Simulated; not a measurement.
# Sc3Ag3In3, RPBE: a self-consistent calculation at fixed positions

Program: an electronic-structure code (development build), plane waves with its own PAW datasets. The cell is a known structure type with other elements put in, then strained and with its atoms displaced. It was generated, and needn't be a real material.

## Input

Lengths are in Å, energies in eV and positions fractional. Keys for the starting density, mixing and convergence are left out.

```yaml
crystal:
  lattice:
    - [3.203914, 5.922659, -0.008078]
    - [-3.639052, 6.173886, 0.044874]
    - [-0.032443, 0.013016, 4.312166]
  atoms:
    - { symbol: Sc, position: [0.575947, 0.439646, 0.488608] }
    - { symbol: Sc, position: [0.462907, 0.977596, 0.492679] }
    - { symbol: Sc, position: [0.006293, 0.550283, 0.460357] }
    - { symbol: Ag, position: [0.247852, 0.754062, 0.975551] }
    - { symbol: Ag, position: [0.763334, 0.994166, 0.983424] }
    - { symbol: Ag, position: [0.983432, 0.240923, 0.972256] }
    - { symbol: In, position: [0.642568, 0.670637, 0.988785] }
    - { symbol: In, position: [0.330445, 0.327313, 0.970602] }
    - { symbol: In, position: [0.020399, 0.976342, 0.511341] }
kpoints:
  mp_grid: { grid: [3, 3, 4], shift: [0.5, 0.0, 0.0] }
magnetization:
  spin_polarized: false
scf:
  occupations: { method: fermi_dirac }
  lower_state_search: "off"
hamiltonian:
  pseudopotentials: { kind: paw }
  xc: rpbe
basis:
  ecutwfc: 420
```

## Result

- Free energy: -46035.5700 eV per cell, -5115.0633 eV per atom (its zero depends on the PAW datasets)
- Energy extrapolated to zero smearing: -46035.4497 eV per cell
- Valence electrons: 129
- k-points at the start of the run: 19
- Spin: not polarised

Electrons near each atom are the smooth valence density's integral over a sphere (radii in Å: Sc 1.40, Ag 1.40, In 1.40). The spheres may overlap, only waves up to 11 Å⁻¹ are summed, and the values aren't ionic charges.

| Atom | Electrons |
|---|---|
| Sc 1 | 9.47 |
| Sc 2 | 9.49 |
| Sc 3 | 9.46 |
| Ag 4 | 18.40 |
| Ag 5 | 18.28 |
| Ag 6 | 18.22 |
| In 7 | 11.91 |
| In 8 | 11.74 |
| In 9 | 11.75 |

Long-wave Fourier components of the smooth valence density, as its integral over the cell times exp(-iG·r), in electrons:

| h k l | d, Å | Re | Im |
|---|---|---|---|
| 0 1 0 | 6.138 | 10.6 | 3.01 |
| 1 1 0 | 6.036 | 13.1 | -1.82 |
| 1 0 0 | 5.767 | 9.13 | 1.00 |
| 0 0 1 | 4.312 | 31.3 | 6.86 |
| 1 2 0 | 3.582 | 5.35 | 18.4 |
| 0 1 1 | 3.555 | 6.07 | 1.90 |
| 1 1 1 | 3.517 | 6.84 | 3.59 |
| 0 1 -1 | 3.502 | 3.24 | -4.22 |
| 1 1 -1 | 3.500 | 5.57 | -3.54 |
| 1 0 -1 | 3.470 | 1.94 | -0.50 |
| 1 0 1 | 3.437 | 4.95 | 1.56 |
| 1 -1 0 | 3.414 | 3.10 | 18.1 |
| 2 1 0 | 3.362 | 8.28 | -12.7 |
| 0 2 0 | 3.069 | 1.96 | 4.68 |

This state isn't known to be the ground state.
